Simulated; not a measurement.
# Ta2S2C, r2SCAN +U: a self-consistent calculation at fixed positions

Program: an electronic-structure code (development build), plane waves with its own PAW datasets. The cell is a known structure type with other elements put in, at an estimated volume. It was generated, and needn't be a real material.

## Input

Lengths are in Å, energies in eV and positions fractional. Keys for the starting density, mixing and convergence are left out.

```yaml
crystal:
  lattice:
    - [1.639908, 2.840396, 0.0]
    - [-1.639908, 2.840396, 0.0]
    - [0.0, -1.893598, 8.503408]
  atoms:
    - { symbol: Ta, position: [0.374, 0.374, 0.122] }
    - { symbol: Ta, position: [0.626, 0.626, 0.878] }
    - { symbol: S, position: [0.23, 0.23, 0.69] }
    - { symbol: S, position: [0.77, 0.77, 0.31] }
    - { symbol: C, position: [0.0, 0.0, 0.0] }
kpoints:
  mp_grid: { grid: [6, 6, 2], shift: [0.0, 0.0, 0.5] }
magnetization:
  spin_polarized: false
scf:
  occupations: { method: methfessel_paxton, width: 0.0317 }
  lower_state_search: "off"
hamiltonian:
  pseudopotentials: { kind: paw }
  xc: r2scan
  hubbard:
    projectors: all-electron-ortho-atomic
    sites: [{ species: Ta, l: d, u_eff: 2.84 }]
basis:
  ecutwfc: 500
```

## Result

- Free energy: -21949.9719 eV per cell, -4389.9944 eV per atom (its zero depends on the PAW datasets)
- Energy extrapolated to zero smearing: -21949.9719 eV per cell
- Valence electrons: 42
- k-points at the start of the run: 21
- Spin: not polarised

Electrons near each atom are the smooth valence density's integral over a sphere (radii in Å: Ta 1.40, S 1.32, C 1.06). The spheres may overlap, only waves up to 11 Å⁻¹ are summed, and the values aren't ionic charges.

| Atom | Electrons |
|---|---|
| Ta 1 | 11.68 |
| Ta 2 | 11.68 |
| S 3 | 5.51 |
| S 4 | 5.51 |
| C 5 | 4.32 |

Eigenvalues of the Hubbard occupation matrices (for one spin):

- Ta 1 5d: 0.33 0.36 0.36 0.42 0.42
- Ta 2 5d: 0.33 0.36 0.36 0.42 0.42

Long-wave Fourier components of the smooth valence density, as its integral over the cell times exp(-iG·r), in electrons:

| h k l | d, Å | Re | Im |
|---|---|---|---|
| 0 0 1 | 8.503 | 16.6 | 0.00 |
| 0 0 2 | 4.252 | -1.95 | 0.00 |
| 0 0 3 | 2.834 | -1.53 | 0.00 |
| 0 1 0 | 2.823 | -5.68 | 0.00 |
| 1 0 0 | 2.823 | -5.68 | 0.00 |
| 1 1 -1 | 2.823 | -5.68 | 0.00 |
| 0 1 -1 | 2.772 | -2.36 | 0.00 |
| 1 0 -1 | 2.772 | -2.36 | 0.00 |
| 1 1 0 | 2.772 | -2.36 | 0.00 |
| 0 1 1 | 2.595 | -5.28 | 0.00 |
| 1 1 -2 | 2.595 | -5.28 | 0.00 |
| 1 0 1 | 2.595 | -5.28 | 0.00 |
| 0 1 -2 | 2.482 | 10.9 | 0.00 |
| 1 0 -2 | 2.482 | 10.9 | 0.00 |

This state isn't known to be the ground state.
